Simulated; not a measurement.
# Sr2Ni2O4, RPBE +U: a self-consistent calculation at fixed positions

Program: an electronic-structure code (development build), plane waves with its own PAW datasets. The cell matches entry 2002309 of the Crystallography Open Database, at 0.972 times its volume per atom.

## Input

Lengths are in Å, energies in eV and positions fractional. Keys for the starting density, mixing and convergence are left out.

```yaml
crystal:
  lattice:
    - [3.547728, 0.0, 0.0]
    - [1.773864, -8.104988, 0.0]
    - [0.0, 0.0, -3.878625]
  atoms:
    - { symbol: Sr, position: [0.331, 0.338, 0.75], spin: 0.0 }
    - { symbol: Sr, position: [0.669, 0.662, 0.25], spin: 0.0 }
    - { symbol: Ni, position: [0.061, 0.878, 0.75], spin: 2.0 }
    - { symbol: Ni, position: [0.939, 0.122, 0.25], spin: 2.0 }
    - { symbol: O, position: [0.945, 0.11, 0.75], spin: 0.0 }
    - { symbol: O, position: [0.055, 0.89, 0.25], spin: 0.0 }
    - { symbol: O, position: [0.181, 0.638, 0.75], spin: 0.0 }
    - { symbol: O, position: [0.819, 0.362, 0.25], spin: 0.0 }
kpoints:
  mp_grid: { grid: [5, 3, 5], shift: [0.0, 0.0, 0.0] }
magnetization:
  spin_polarized: true
scf:
  occupations: { method: fermi_dirac, width: 0.0198 }
hamiltonian:
  pseudopotentials: { kind: paw }
  xc: rpbe
  hubbard:
    projectors: atomic
    sites: [{ species: Ni, l: d, u: 5.72, j: 0.65 }]
    double_counting: amf
basis:
  ecutwfc: 420
```

## Result

- Free energy: -21075.1679 eV per cell, -2634.3960 eV per atom (its zero depends on the PAW datasets)
- Energy extrapolated to zero smearing: -21075.1679 eV per cell
- Valence electrons: 80
- k-points at the start of the run: 38 (the crystal's symmetry wasn't imposed)
- Spin: collinear, with every site's spin moment under 0.01 μB

Electrons near each atom are the smooth valence density's integral over a sphere (radii in Å: Sr 1.40, Ni 1.38, O 0.95). The spheres may overlap, only waves up to 11 Å⁻¹ are summed, and the values aren't ionic charges.

| Atom | Electrons |
|---|---|
| Sr 1 | 8.16 |
| Sr 2 | 8.16 |
| Ni 3 | 18.04 |
| Ni 4 | 18.04 |
| O 5 | 5.76 |
| O 6 | 5.76 |
| O 7 | 5.68 |
| O 8 | 5.68 |

Long-wave Fourier components of the smooth valence density, as its integral over the cell times exp(-iG·r), in electrons:

| h k l | d, Å | Re | Im |
|---|---|---|---|
| 0 1 0 | 8.105 | 16.9 | 0.00 |
| 0 2 0 | 4.053 | -4.27 | 0.00 |
| 0 1 1 | 3.499 | -11.7 | 0.00 |
| 0 1 -1 | 3.499 | 11.7 | 0.00 |
| 1 0 0 | 3.466 | 34.5 | 0.00 |
| 1 1 0 | 3.466 | 34.5 | 0.00 |
| 1 2 0 | 2.966 | 15.9 | 0.00 |
| 1 -1 0 | 2.966 | 15.9 | 0.00 |
| 0 2 1 | 2.802 | -16.5 | 0.00 |
| 0 2 -1 | 2.802 | 16.5 | 0.00 |
| 0 3 0 | 2.702 | -5.62 | 0.00 |
| 1 0 1 | 2.584 | 20.7 | 0.00 |
| 1 0 -1 | 2.584 | -20.7 | 0.00 |
| 1 1 1 | 2.584 | -20.7 | 0.00 |

This state isn't known to be the ground state.
